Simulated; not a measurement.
# Eu4Re4As6, PBE: a self-consistent calculation at fixed positions

Program: an electronic-structure code (development build), plane waves with its own PAW datasets. The cell is a known structure type with other elements put in, then strained and with its atoms displaced. It was generated, and needn't be a real material.

## Input

Lengths are in Å, energies in eV and positions fractional. Keys for the starting density, mixing and convergence are left out.

```yaml
crystal:
  lattice:
    - [0.031012, 4.16521, -0.019337]
    - [7.721314, -2.024182, -0.01026]
    - [-0.878368, 2.119028, -9.251253]
  atoms:
    - { symbol: Eu, position: [0.222135, 0.857226, 0.360882] }
    - { symbol: Eu, position: [0.707833, 0.114197, 0.652086] }
    - { symbol: Eu, position: [0.340935, 0.727354, 0.954411] }
    - { symbol: Eu, position: [0.633575, 0.282956, 0.068137] }
    - { symbol: Re, position: [0.988658, 0.752748, 0.682614] }
    - { symbol: Re, position: [0.948716, 0.232061, 0.317739] }
    - { symbol: Re, position: [0.405123, 0.463905, 0.649504] }
    - { symbol: Re, position: [0.578155, 0.517653, 0.352558] }
    - { symbol: As, position: [0.095124, 0.031388, 0.851643] }
    - { symbol: As, position: [0.943608, 0.947544, 0.112599] }
    - { symbol: As, position: [0.14466, 0.527402, 0.18866] }
    - { symbol: As, position: [0.826191, 0.48771, 0.795871] }
    - { symbol: As, position: [0.392105, 0.218558, 0.453493] }
    - { symbol: As, position: [0.598573, 0.794641, 0.544581] }
kpoints:
  mp_grid: { grid: [5, 3, 2], shift: [0.5, 0.0, 0.5] }
magnetization:
  spin_polarized: false
scf:
  occupations: { method: fermi_dirac }
  lower_state_search: "off"
hamiltonian:
  pseudopotentials: { kind: paw }
  xc: pbe
basis:
  ecutwfc: 420
```

## Result

- Free energy: -107653.6606 eV per cell, -7689.5472 eV per atom (its zero depends on the PAW datasets)
- Energy extrapolated to zero smearing: -107652.0343 eV per cell
- Valence electrons: 218
- k-points at the start of the run: 15
- Spin: not polarised

Electrons near each atom are the smooth valence density's integral over a sphere (radii in Å: Eu 1.40, Re 1.40, As 1.40). The spheres may overlap, only waves up to 11 Å⁻¹ are summed, and the values aren't ionic charges.

| Atom | Electrons |
|---|---|
| Eu 1 | 14.88 |
| Eu 2 | 14.93 |
| Eu 3 | 14.83 |
| Eu 4 | 14.78 |
| Re 5 | 13.76 |
| Re 6 | 13.61 |
| Re 7 | 13.62 |
| Re 8 | 13.57 |
| As 9 | 14.16 |
| As 10 | 14.09 |
| As 11 | 14.39 |
| As 12 | 14.54 |
| As 13 | 14.67 |
| As 14 | 14.62 |

Long-wave Fourier components of the smooth valence density, as its integral over the cell times exp(-iG·r), in electrons:

| h k l | d, Å | Re | Im |
|---|---|---|---|
| 0 0 1 | 9.244 | -16.6 | 1.29 |
| 0 1 0 | 7.702 | -3.34 | 3.46 |
| 0 1 -1 | 6.211 | 12.9 | -1.19 |
| 0 1 1 | 5.662 | -12.1 | 6.00 |
| 0 0 2 | 4.622 | -9.36 | -4.17 |
| 0 1 -2 | 4.138 | 18.6 | 2.68 |
| 1 0 0 | 3.957 | 1.79 | -0.14 |
| 1 -1 1 | 3.941 | -4.94 | 1.78 |
| 1 0 1 | 3.931 | 10.3 | -5.40 |
| 1 -1 0 | 3.887 | 1.48 | -10.0 |
| 0 2 0 | 3.851 | -2.18 | 3.79 |
| 0 1 2 | 3.808 | 19.5 | 5.55 |
| 0 2 -1 | 3.679 | 4.68 | -7.31 |
| 0 2 1 | 3.442 | 29.1 | 7.28 |

This state isn't known to be the ground state.
